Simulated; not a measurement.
# C8Sc6Ir2, PBE: a self-consistent calculation at fixed positions

Program: an electronic-structure code (development build), plane waves with its own PAW datasets. The cell is strained, with displaced atoms. It was generated, and needn't be a real material.

## Input

Lengths are in Å, energies in eV and positions fractional. Keys for the starting density, mixing and convergence are left out.

```yaml
crystal:
  lattice:
    - [5.589776, 0.012082, 0.026172]
    - [2.781681, -6.090941, 0.017787]
    - [1.454402, 0.007346, -5.343248]
  atoms:
    - { symbol: C, position: [0.300261, 0.257826, 0.909641] }
    - { symbol: C, position: [0.497212, 0.241008, 0.04238] }
    - { symbol: C, position: [0.704715, 0.738281, 0.082902] }
    - { symbol: C, position: [0.556468, 0.742016, 0.943254] }
    - { symbol: C, position: [0.06536, 0.740169, 0.423215] }
    - { symbol: C, position: [0.207642, 0.736253, 0.589721] }
    - { symbol: C, position: [0.954619, 0.247535, 0.603806] }
    - { symbol: C, position: [0.798873, 0.263103, 0.43551] }
    - { symbol: Sc, position: [0.19778, 0.605768, 0.982169] }
    - { symbol: Sc, position: [0.822813, 0.3903, 0.995599] }
    - { symbol: Sc, position: [0.293769, 0.394291, 0.476013] }
    - { symbol: Sc, position: [0.698107, 0.595384, 0.514969] }
    - { symbol: Sc, position: [0.749361, 0.991968, 0.749497] }
    - { symbol: Sc, position: [0.247251, 0.98593, 0.232912] }
    - { symbol: Ir, position: [0.264702, 0.01284, 0.739897] }
    - { symbol: Ir, position: [0.713605, 0.010454, 0.279098] }
kpoints:
  mp_grid: { grid: [4, 3, 4], shift: [0.5, 0.0, 0.5] }
magnetization:
  spin_polarized: false
scf:
  occupations: { method: fermi_dirac }
  lower_state_search: "off"
hamiltonian:
  pseudopotentials: { kind: paw }
  xc: pbe
basis:
  ecutwfc: 420
```

## Result

- Free energy: -38698.8701 eV per cell, -2418.6794 eV per atom (its zero depends on the PAW datasets)
- Energy extrapolated to zero smearing: -38698.8091 eV per cell
- Valence electrons: 132
- k-points at the start of the run: 24
- Spin: not polarised

Electrons near each atom are the smooth valence density's integral over a sphere (radii in Å: C 1.06, Sc 1.40, Ir 1.40). The spheres may overlap, only waves up to 11 Å⁻¹ are summed, and the values aren't ionic charges.

| Atom | Electrons |
|---|---|
| C 1 | 4.23 |
| C 2 | 4.20 |
| C 3 | 4.49 |
| C 4 | 4.50 |
| C 5 | 4.29 |
| C 6 | 4.30 |
| C 7 | 4.31 |
| C 8 | 4.21 |
| Sc 9 | 9.91 |
| Sc 10 | 10.02 |
| Sc 11 | 9.97 |
| Sc 12 | 9.96 |
| Sc 13 | 10.13 |
| Sc 14 | 10.00 |
| Ir 15 | 16.39 |
| Ir 16 | 16.25 |

Long-wave Fourier components of the smooth valence density, as its integral over the cell times exp(-iG·r), in electrons:

| h k l | d, Å | Re | Im |
|---|---|---|---|
| 0 1 0 | 6.097 | 17.3 | -1.57 |
| 0 0 1 | 5.350 | -1.86 | 2.43 |
| 1 0 0 | 4.945 | -3.08 | -0.13 |
| 1 1 0 | 4.931 | -4.06 | -0.50 |
| 1 0 1 | 4.155 | 10.0 | 0.84 |
| 1 1 1 | 4.144 | 10.7 | -2.90 |
| 0 1 -1 | 4.024 | -2.30 | 0.71 |
| 0 1 1 | 4.018 | -0.92 | 0.07 |
| 1 0 -1 | 3.266 | -11.5 | -3.02 |
| 1 1 -1 | 3.264 | -12.6 | -1.29 |
| 1 -1 0 | 3.253 | -5.49 | 0.35 |
| 1 2 0 | 3.242 | -3.20 | 1.51 |
| 0 2 0 | 3.049 | 20.5 | -1.80 |
| 1 -1 1 | 2.996 | -6.06 | 1.43 |

This state isn't known to be the ground state.
